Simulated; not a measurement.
# La6Pd6Ge6, PBE: a self-consistent calculation at fixed positions

Program: an electronic-structure code (development build), plane waves with its own PAW datasets. The cell is a slab in vacuum. It was generated, and needn't be a real material.

## Input

Lengths are in Å, energies in eV and positions fractional. Keys for the starting density, mixing and convergence are left out.

```yaml
crystal:
  lattice:
    - [4.359446, 0.0, 0.0]
    - [-2.176329, -3.68936, 0.0]
    - [0.0, 0.0, 32.935034]
  atoms:
    - { symbol: La, position: [0.988571, 0.984167, 0.148491] }
    - { symbol: La, position: [0.976245, 0.976975, 0.383115] }
    - { symbol: La, position: [0.980788, 0.958625, 0.619951] }
    - { symbol: La, position: [0.007109, 0.019238, 0.02656] }
    - { symbol: La, position: [0.972418, 0.991014, 0.264703] }
    - { symbol: La, position: [0.982427, 0.968698, 0.500263] }
    - { symbol: Pd, position: [0.659996, 0.326672, 0.202827] }
    - { symbol: Pd, position: [0.639547, 0.300443, 0.440621] }
    - { symbol: Pd, position: [0.640145, 0.27097, 0.678708] }
    - { symbol: Pd, position: [0.336895, 0.660489, 0.085329] }
    - { symbol: Pd, position: [0.325973, 0.633935, 0.3221] }
    - { symbol: Pd, position: [0.319872, 0.640426, 0.557512] }
    - { symbol: Ge, position: [0.67138, 0.321068, 0.089286] }
    - { symbol: Ge, position: [0.659504, 0.317323, 0.326503] }
    - { symbol: Ge, position: [0.63373, 0.275137, 0.566368] }
    - { symbol: Ge, position: [0.303825, 0.634719, 0.208295] }
    - { symbol: Ge, position: [0.309322, 0.625487, 0.44491] }
    - { symbol: Ge, position: [0.308334, 0.621658, 0.684725] }
kpoints:
  mp_grid: { grid: [5, 5, 1], shift: [0.5, 0.5, 0.0] }
magnetization:
  spin_polarized: false
scf:
  occupations: { method: fermi_dirac }
  lower_state_search: "off"
hamiltonian:
  pseudopotentials: { kind: paw }
  xc: pbe
basis:
  ecutwfc: 420
```

## Result

- Free energy: -105120.5841 eV per cell, -5840.0324 eV per atom (its zero depends on the PAW datasets)
- Energy extrapolated to zero smearing: -105120.3152 eV per cell
- Valence electrons: 258
- k-points at the start of the run: 13
- Spin: not polarised

Electrons near each atom are the smooth valence density's integral over a sphere (radii in Å: La 1.40, Pd 1.40, Ge 1.40). The spheres may overlap, only waves up to 11 Å⁻¹ are summed, and the values aren't ionic charges.

| Atom | Electrons |
|---|---|
| La 1 | 8.31 |
| La 2 | 8.30 |
| La 3 | 8.27 |
| La 4 | 8.19 |
| La 5 | 8.29 |
| La 6 | 8.28 |
| Pd 7 | 17.54 |
| Pd 8 | 17.53 |
| Pd 9 | 17.38 |
| Pd 10 | 17.51 |
| Pd 11 | 17.52 |
| Pd 12 | 17.51 |
| Ge 13 | 13.21 |
| Ge 14 | 13.24 |
| Ge 15 | 13.24 |
| Ge 16 | 13.26 |
| Ge 17 | 13.26 |
| Ge 18 | 12.92 |

Long-wave Fourier components of the smooth valence density, as the integral over the cell of the density times exp(-iG·r), in electrons:

| h k l | d, Å | Re | Im |
|---|---|---|---|
| 0 0 1 | 32.935 | -61.6 | -67.2 |
| 0 0 2 | 16.468 | 3.46 | -56.3 |
| 0 0 3 | 10.978 | 12.3 | -11.4 |
| 0 0 4 | 8.234 | -14.0 | -0.11 |
| 0 0 5 | 6.587 | -19.2 | -19.8 |
| 0 0 6 | 5.489 | -1.57 | -23.5 |
| 0 0 7 | 4.705 | 0.47 | 0.05 |
| 0 0 8 | 4.117 | -92.5 | 37.8 |
| 1 0 0 | 3.755 | -40.3 | -3.91 |
| 1 -1 0 | 3.752 | -39.9 | 6.62 |
| 1 0 1 | 3.731 | 15.6 | 6.59 |
| 1 0 -1 | 3.731 | 15.5 | -3.62 |
| 1 -1 1 | 3.728 | 15.6 | 3.97 |
| 1 -1 -1 | 3.728 | 11.5 | -4.24 |

This state isn't known to be the ground state.
